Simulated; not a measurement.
# TlClB4, PBE: a self-consistent calculation at fixed positions

Program: an electronic-structure code (development build), plane waves with its own PAW datasets. The cell is a known structure type with other elements put in, at an estimated volume. It was generated, and needn't be a real material.

## Input

Lengths are in Å, energies in eV and positions fractional. Keys for the starting density, mixing and convergence are left out.

```yaml
crystal:
  lattice:
    - [0.0, 3.711562, 3.711562]
    - [3.711562, 0.0, 3.711562]
    - [3.711562, 3.711562, 0.0]
  atoms:
    - { symbol: Tl, position: [0.5, 0.5, 0.5] }
    - { symbol: Cl, position: [0.0, 0.0, 0.0] }
    - { symbol: B, position: [0.127, 0.127, 0.127] }
    - { symbol: B, position: [0.619, 0.127, 0.127] }
    - { symbol: B, position: [0.127, 0.127, 0.619] }
    - { symbol: B, position: [0.127, 0.619, 0.127] }
kpoints:
  mp_grid: { grid: [4, 4, 4], shift: [0.0, 0.0, 0.0] }
magnetization:
  spin_polarized: false
scf:
  occupations: { method: fermi_dirac }
  lower_state_search: "off"
hamiltonian:
  pseudopotentials: { kind: paw }
  xc: pbe
basis:
  ecutwfc: 420
```

## Result

- Free energy: -13128.9592 eV per cell, -2188.1599 eV per atom (its zero depends on the PAW datasets)
- Energy extrapolated to zero smearing: -13128.8875 eV per cell
- Valence electrons: 32
- k-points at the start of the run: 8
- Spin: not polarised

Electrons near each atom are the smooth valence density's integral over a sphere (radii in Å: Tl 1.40, Cl 1.28, B 1.15). The spheres may overlap, only waves up to 11 Å⁻¹ are summed, and the values aren't ionic charges.

| Atom | Electrons |
|---|---|
| Tl 1 | 11.15 |
| Cl 2 | 7.73 |
| B 3 | 2.87 |
| B 4 | 2.87 |
| B 5 | 2.87 |
| B 6 | 2.87 |

Long-wave Fourier components of the smooth valence density, as its integral over the cell times exp(-iG·r), in electrons:

| h k l | d, Å | Re | Im |
|---|---|---|---|
| 0 1 0 | 4.286 | -1.83 | -2.94 |
| 1 0 0 | 4.286 | -1.83 | -2.94 |
| 0 0 1 | 4.286 | -1.83 | -2.94 |
| 1 1 1 | 4.286 | -1.83 | 2.94 |
| 1 1 0 | 3.712 | 12.3 | 0.00 |
| 0 1 1 | 3.712 | 12.3 | 0.00 |
| 1 0 1 | 3.712 | 12.3 | 0.00 |
| 1 -1 0 | 2.624 | 8.60 | 0.00 |
| 0 1 -1 | 2.624 | 8.60 | 0.00 |
| 1 0 -1 | 2.624 | 8.60 | 0.00 |
| 1 2 1 | 2.624 | 8.60 | 0.00 |
| 2 1 1 | 2.624 | 8.60 | 0.00 |
| 1 1 2 | 2.624 | 8.60 | 0.00 |
| 0 2 1 | 2.238 | -3.60 | -0.97 |

This state isn't known to be the ground state.
